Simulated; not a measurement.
# RbSe, PBE0: a self-consistent calculation at fixed positions

Program: an electronic-structure code (development build), plane waves with its own PAW datasets. The cell is a known structure type with other elements put in, at an estimated volume. It was generated, and needn't be a real material.

## Input

Lengths are in Å, energies in eV and positions fractional. Keys for the starting density, mixing and convergence are left out.

```yaml
crystal:
  lattice:
    - [0.0, 3.405736, 3.405736]
    - [3.405736, 0.0, 3.405736]
    - [3.405736, 3.405736, 0.0]
  atoms:
    - { symbol: Rb, position: [0.0, 0.0, 0.0] }
    - { symbol: Se, position: [0.5, 0.5, 0.5] }
kpoints:
  mp_grid: { grid: [3, 3, 3], shift: [0, 0, 0] }
magnetization:
  spin_polarized: false
scf:
  occupations: { method: gaussian, width: 0.0146 }
hamiltonian:
  pseudopotentials: { kind: paw }
  xc: pbe0
basis:
  ecutwfc: 420
```

## Result

The hybrid ran on the mesh above. Its free energy and density were then corrected to a 5×5×5 mesh, by adding the change that a PBE run showed between the two meshes.

- Free energy: -8740.4639 eV per cell, -4370.2320 eV per atom (its zero depends on the PAW datasets)
- Valence electrons: 25
- k-points at the start of the run: 4
- Spin: not polarised

Electrons near each atom are the smooth valence density's integral over a sphere (radii in Å: Rb 1.40, Se 1.40). The spheres may overlap, only waves up to 11 Å⁻¹ are summed, and the values aren't ionic charges.

| Atom | Electrons |
|---|---|
| Rb 1 | 7.46 |
| Se 2 | 14.79 |

Long-wave Fourier components of the smooth valence density, as the integral over the cell of the density times exp(-iG·r), in electrons:

| h k l | d, Å | Re | Im |
|---|---|---|---|
| 0 0 1 | 3.933 | -7.11 | 0.00 |
| 0 1 0 | 3.933 | -7.11 | 0.00 |
| 1 0 0 | 3.933 | -7.11 | 0.00 |
| 1 1 1 | 3.933 | -7.11 | 0.00 |
| 0 1 1 | 3.406 | 16.6 | 0.00 |
| 1 0 1 | 3.406 | 16.6 | 0.00 |
| 1 1 0 | 3.406 | 16.6 | 0.00 |
| 0 1 -1 | 2.408 | 12.1 | 0.00 |
| 1 0 -1 | 2.408 | 12.1 | 0.00 |
| 1 2 1 | 2.408 | 12.1 | 0.00 |
| 1 -1 0 | 2.408 | 12.1 | 0.00 |
| 2 1 1 | 2.408 | 12.1 | 0.00 |
| 1 1 2 | 2.408 | 12.1 | 0.00 |
| 0 1 2 | 2.054 | -5.94 | 0.00 |

This state isn't known to be the ground state.
